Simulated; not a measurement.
# Sb2Be2Na2FeInCo2, revPBE: a self-consistent calculation at fixed positions

Program: an electronic-structure code (development build), plane waves with its own PAW datasets. The cell is a stack of two films. It was generated, and needn't be a real material.

## Input

Lengths are in Å, energies in eV and positions fractional. Keys for the starting density, mixing and convergence are left out.

```yaml
crystal:
  lattice:
    - [4.193176, -0.066395, 0.051321]
    - [-2.154088, 3.671199, 0.059543]
    - [0.167143, 0.320421, 13.705825]
  atoms:
    - { symbol: Sb, position: [0.395158, 0.474562, 0.449271] }
    - { symbol: Sb, position: [0.629883, 0.17025, 0.099749] }
    - { symbol: Be, position: [0.406465, 0.476025, 0.087786] }
    - { symbol: Be, position: [0.753317, 0.146788, 0.463762] }
    - { symbol: Na, position: [0.008182, 0.720509, 0.252702] }
    - { symbol: Na, position: [0.955733, 0.846129, 0.623194] }
    - { symbol: Fe, position: [0.581107, 0.810276, 0.924048], spin: -4.0 }
    - { symbol: In, position: [0.939084, 0.552295, 0.815035] }
    - { symbol: Co, position: [0.612194, 0.821224, 0.759563], spin: 3.0 }
    - { symbol: Co, position: [0.29997, 0.158936, 0.843745], spin: 3.0 }
kpoints:
  mp_grid: { grid: [5, 5, 2], shift: [0.5, 0.5, 0.0] }
magnetization:
  spin_polarized: true
scf:
  occupations: { method: fermi_dirac }
hamiltonian:
  pseudopotentials: { kind: paw }
  xc: revpbe
basis:
  ecutwfc: 420
```

## Result

- Free energy: -36486.4135 eV per cell, -3648.6414 eV per atom (its zero depends on the PAW datasets)
- Energy extrapolated to zero smearing: -36486.2994 eV per cell
- Valence electrons: 115
- k-points at the start of the run: 26
- Spin: collinear
- Total spin moment of the cell: about -5.4 μB

Electrons near each atom are the smooth valence density's integral over a sphere (radii in Å: Sb 1.40, Be 1.31, Na 1.40, Fe 1.40, In 1.40, Co 1.39). The spheres may overlap, only waves up to 11 Å⁻¹ are summed, and the values aren't ionic charges. The spin moments are the program's own, from other spheres that don't overlap.

| Atom | Electrons | Spin moment, μB |
|---|---|---|
| Sb 1 | 13.27 | 0.00 |
| Sb 2 | 13.36 | 0.00 |
| Be 3 | 2.14 | 0.00 |
| Be 4 | 1.80 | 0.00 |
| Na 5 | 8.23 | 0.00 |
| Na 6 | 8.40 | 0.00 |
| Fe 7 | 15.47 | -2.77 |
| In 8 | 12.03 | 0.02 |
| Co 9 | 16.83 | -1.31 |
| Co 10 | 16.88 | -1.26 |

Long-wave Fourier components of the smooth valence density, as its integral over the cell times exp(-iG·r), in electrons:

| h k l | d, Å | Re | Im |
|---|---|---|---|
| 0 0 1 | 13.691 | 20.5 | 32.2 |
| 0 0 2 | 6.846 | -12.2 | 23.8 |
| 0 0 3 | 4.564 | -30.5 | -11.1 |
| 1 -1 0 | 3.682 | 10.3 | 1.03 |
| 0 1 0 | 3.634 | 6.85 | 16.7 |
| 1 0 0 | 3.580 | -19.3 | 8.20 |
| 1 -1 -1 | 3.557 | -7.03 | -13.6 |
| 1 -1 1 | 3.555 | -23.4 | 13.6 |
| 0 1 1 | 3.554 | 1.10 | 7.61 |
| 1 0 1 | 3.503 | -16.0 | 2.38 |
| 0 1 -1 | 3.471 | 28.0 | -14.9 |
| 1 0 -1 | 3.426 | -9.72 | 16.0 |
| 0 0 4 | 3.423 | -6.07 | -6.81 |
| 0 1 2 | 3.274 | -9.09 | -21.8 |

This state isn't known to be the ground state.
